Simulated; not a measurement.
# Rb4Li6, PBE: a self-consistent calculation at fixed positions

Program: an electronic-structure code (development build), plane waves with its own PAW datasets. The cell is disordered. It was generated, and needn't be a real material.

## Input

Lengths are in Å, energies in eV and positions fractional. Keys for the starting density, mixing and convergence are left out.

```yaml
crystal:
  lattice:
    - [6.331502, -0.923125, -0.391491]
    - [-0.708903, 7.592867, -0.074946]
    - [-0.237275, -0.017613, 5.938404]
  atoms:
    - { symbol: Rb, position: [0.570937, 0.122806, 0.416993] }
    - { symbol: Rb, position: [0.891133, 0.854642, 0.175531] }
    - { symbol: Rb, position: [0.127766, 0.335154, 0.292542] }
    - { symbol: Rb, position: [0.364984, 0.870147, 0.889657] }
    - { symbol: Li, position: [0.607723, 0.573907, 0.815578] }
    - { symbol: Li, position: [0.927775, 0.971351, 0.682016] }
    - { symbol: Li, position: [0.799062, 0.524488, 0.472444] }
    - { symbol: Li, position: [0.991824, 0.527992, 0.86863] }
    - { symbol: Li, position: [0.487225, 0.682275, 0.421076] }
    - { symbol: Li, position: [0.743638, 0.210589, 0.921551] }
kpoints:
  mp_grid: { grid: [3, 3, 3], shift: [0.0, 0.0, 0.5] }
magnetization:
  spin_polarized: false
scf:
  occupations: { method: fermi_dirac, width: 0.1449 }
  lower_state_search: "off"
hamiltonian:
  pseudopotentials: { kind: paw }
  xc: pbe
basis:
  ecutwfc: 420
```

## Result

- Free energy: -14291.6774 eV per cell, -1429.1677 eV per atom (its zero depends on the PAW datasets)
- Energy extrapolated to zero smearing: -14291.4810 eV per cell
- Valence electrons: 54
- k-points at the start of the run: 14
- Spin: not polarised

Electrons near each atom are the smooth valence density's integral over a sphere (radii in Å: Rb 1.40, Li 1.40). The spheres may overlap, only waves up to 11 Å⁻¹ are summed, and the values aren't ionic charges.

| Atom | Electrons |
|---|---|
| Rb 1 | 7.52 |
| Rb 2 | 7.53 |
| Rb 3 | 7.50 |
| Rb 4 | 7.51 |
| Li 5 | 2.57 |
| Li 6 | 2.54 |
| Li 7 | 2.59 |
| Li 8 | 2.57 |
| Li 9 | 2.57 |
| Li 10 | 2.59 |

Long-wave Fourier components of the smooth valence density, as its integral over the cell times exp(-iG·r), in electrons:

| h k l | d, Å | Re | Im |
|---|---|---|---|
| 0 1 0 | 7.409 | 5.84 | 2.12 |
| 1 0 0 | 6.197 | 0.33 | 4.88 |
| 0 0 1 | 5.910 | -0.20 | -5.84 |
| 1 -1 0 | 5.428 | -4.24 | 2.57 |
| 0 1 -1 | 4.698 | 7.45 | 7.16 |
| 0 1 1 | 4.546 | -2.91 | 6.70 |
| 1 0 -1 | 4.521 | 3.64 | 2.59 |
| 1 1 0 | 4.281 | -4.53 | 0.37 |
| 1 -1 -1 | 4.139 | -5.13 | 5.62 |
| 1 0 1 | 4.069 | 3.73 | -7.02 |
| 1 -1 1 | 3.870 | 2.45 | -6.50 |
| 0 2 0 | 3.705 | -0.22 | 4.88 |
| 1 1 -1 | 3.629 | -4.75 | -9.94 |
| 1 -2 0 | 3.574 | -6.29 | -7.21 |

This state isn't known to be the ground state.
